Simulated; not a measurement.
# Na3F3O3Mo, r2SCAN: a self-consistent calculation at fixed positions

Program: an electronic-structure code (development build), plane waves with its own PAW datasets. The cell is a slab in vacuum. It was generated, and needn't be a real material.

## Input

Lengths are in Å, energies in eV and positions fractional. Keys for the starting density, mixing and convergence are left out.

```yaml
crystal:
  lattice:
    - [5.728706, 0.0, 0.0]
    - [0.237305, -5.821217, 0.0]
    - [0.0, 0.0, 19.58531889]
  atoms:
    - { symbol: Na, position: [0.855572, 0.665202, 0.5336649] }
    - { symbol: F, position: [0.69963, 0.761038, 0.44368334] }
    - { symbol: F, position: [0.150821, 0.898307, 0.4891306] }
    - { symbol: F, position: [0.7699, 0.015457, 0.54413687] }
    - { symbol: O, position: [0.062841, 0.328737, 0.47301409] }
    - { symbol: O, position: [0.611346, 0.256832, 0.43399855] }
    - { symbol: O, position: [0.500769, 0.546603, 0.56600145] }
    - { symbol: Mo, position: [0.894427, 0.108681, 0.44940917] }
    - { symbol: Na, position: [0.3498, 0.128215, 0.54014282] }
    - { symbol: Na, position: [0.404706, 0.598124, 0.44056203] }
kpoints:
  mp_grid: { grid: [3, 3, 1], shift: [0.0, 0.5, 0.0] }
magnetization:
  spin_polarized: false
scf:
  occupations: { method: fermi_dirac }
  lower_state_search: "off"
hamiltonian:
  pseudopotentials: { kind: paw }
  xc: r2scan
efield:
  axis: 3
  dipole_correction: true
basis:
  ecutwfc: 500
```

## Result

- Free energy: -13569.1886 eV per cell, -1356.9189 eV per atom (its zero depends on the PAW datasets)
- Energy extrapolated to zero smearing: -13569.0105 eV per cell
- Valence electrons: 80
- k-points at the start of the run: 5
- Spin: not polarised

Electrons near each atom are the smooth valence density's integral over a sphere (radii in Å: Na 1.40, F 0.96, O 0.95, Mo 1.40). The spheres may overlap, only waves up to 11 Å⁻¹ are summed, and the values aren't ionic charges.

| Atom | Electrons |
|---|---|
| Na 1 | 8.59 |
| F 2 | 6.75 |
| F 3 | 6.78 |
| F 4 | 6.71 |
| O 5 | 5.78 |
| O 6 | 5.63 |
| O 7 | 5.35 |
| Mo 8 | 13.42 |
| Na 9 | 8.35 |
| Na 10 | 8.49 |

Long-wave Fourier components of the smooth valence density, as its integral over the cell times exp(-iG·r), in electrons:

| h k l | d, Å | Re | Im |
|---|---|---|---|
| 0 0 1 | 19.585 | -75.7 | -5.35 |
| 0 0 2 | 9.793 | 63.6 | 9.50 |
| 0 0 3 | 6.528 | -46.2 | -11.6 |
| 0 1 0 | 5.821 | 7.62 | -0.27 |
| 1 0 0 | 5.724 | 0.02 | 11.5 |
| 0 1 1 | 5.580 | -9.24 | -0.13 |
| 0 1 -1 | 5.580 | -6.13 | 0.40 |
| 1 0 1 | 5.494 | 1.03 | -11.7 |
| 1 0 -1 | 5.494 | -2.86 | -9.24 |
| 0 1 2 | 5.004 | 10.6 | 0.43 |
| 0 1 -2 | 5.004 | 5.11 | 0.01 |
| 1 0 2 | 4.942 | 0.07 | 9.88 |
| 1 0 -2 | 4.942 | 6.66 | 5.25 |
| 0 0 4 | 4.896 | 26.5 | 11.3 |

This state isn't known to be the ground state.
